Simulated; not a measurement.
# Mn2S4K4, PBE: a self-consistent calculation at fixed positions

Program: an electronic-structure code (development build), plane waves with its own PAW datasets. The cell is strained, with displaced atoms. It was generated, and needn't be a real material.

## Input

Lengths are in Å, energies in eV and positions fractional. Keys for the starting density, mixing and convergence are left out.

```yaml
crystal:
  lattice:
    - [-0.113874, 0.051398, 6.310448]
    - [7.105162, -0.135862, -0.127751]
    - [3.48569, 6.283365, -3.166545]
  atoms:
    - { symbol: Mn, position: [0.266113, 0.990547, 0.02822] }
    - { symbol: Mn, position: [0.743169, 0.013014, 0.979961] }
    - { symbol: S, position: [0.901779, 0.312682, 0.781121] }
    - { symbol: S, position: [0.105614, 0.677472, 0.205665] }
    - { symbol: S, position: [0.590034, 0.08839, 0.210438] }
    - { symbol: S, position: [0.395856, 0.927154, 0.789948] }
    - { symbol: K, position: [0.142725, 0.195398, 0.310174] }
    - { symbol: K, position: [0.824743, 0.817476, 0.692764] }
    - { symbol: K, position: [0.365566, 0.490549, 0.692433] }
    - { symbol: K, position: [0.648246, 0.495832, 0.293067] }
kpoints:
  mp_grid: { grid: [3, 3, 3], shift: [0.5, 0.5, 0.0] }
magnetization:
  spin_polarized: false
scf:
  occupations: { method: fermi_dirac }
  lower_state_search: "off"
hamiltonian:
  pseudopotentials: { kind: paw }
  xc: pbe
basis:
  ecutwfc: 420
```

## Result

- Free energy: -17562.1689 eV per cell, -1756.2169 eV per atom (its zero depends on the PAW datasets)
- Energy extrapolated to zero smearing: -17561.9484 eV per cell
- Valence electrons: 90
- k-points at the start of the run: 14
- Spin: not polarised

Electrons near each atom are the smooth valence density's integral over a sphere (radii in Å: Mn 1.40, S 1.32, K 1.40). The spheres may overlap, only waves up to 11 Å⁻¹ are summed, and the values aren't ionic charges.

| Atom | Electrons |
|---|---|
| Mn 1 | 14.24 |
| Mn 2 | 14.16 |
| S 3 | 5.21 |
| S 4 | 5.22 |
| S 5 | 5.31 |
| S 6 | 5.29 |
| K 7 | 7.84 |
| K 8 | 7.84 |
| K 9 | 7.83 |
| K 10 | 7.83 |

Long-wave Fourier components of the smooth valence density, as its integral over the cell times exp(-iG·r), in electrons:

| h k l | d, Å | Re | Im |
|---|---|---|---|
| 0 0 1 | 6.373 | 21.8 | -0.76 |
| 0 1 0 | 6.304 | 22.4 | -1.75 |
| 0 1 1 | 6.103 | 22.3 | 0.91 |
| 1 0 0 | 5.688 | -3.37 | 0.72 |
| 1 0 -1 | 5.619 | 2.97 | 0.82 |
| 1 -1 -1 | 4.800 | -0.49 | -2.54 |
| 1 1 0 | 4.633 | -1.48 | -0.42 |
| 1 -1 0 | 3.905 | 2.16 | 0.77 |
| 1 1 -1 | 3.772 | 7.96 | 0.73 |
| 1 -1 -2 | 3.767 | -1.63 | 0.63 |
| 1 1 1 | 3.724 | -8.58 | -0.30 |
| 0 1 -1 | 3.708 | 32.4 | -0.13 |
| 0 1 2 | 3.586 | 33.5 | 0.58 |
| 1 0 1 | 3.549 | -5.81 | -0.70 |

This state isn't known to be the ground state.
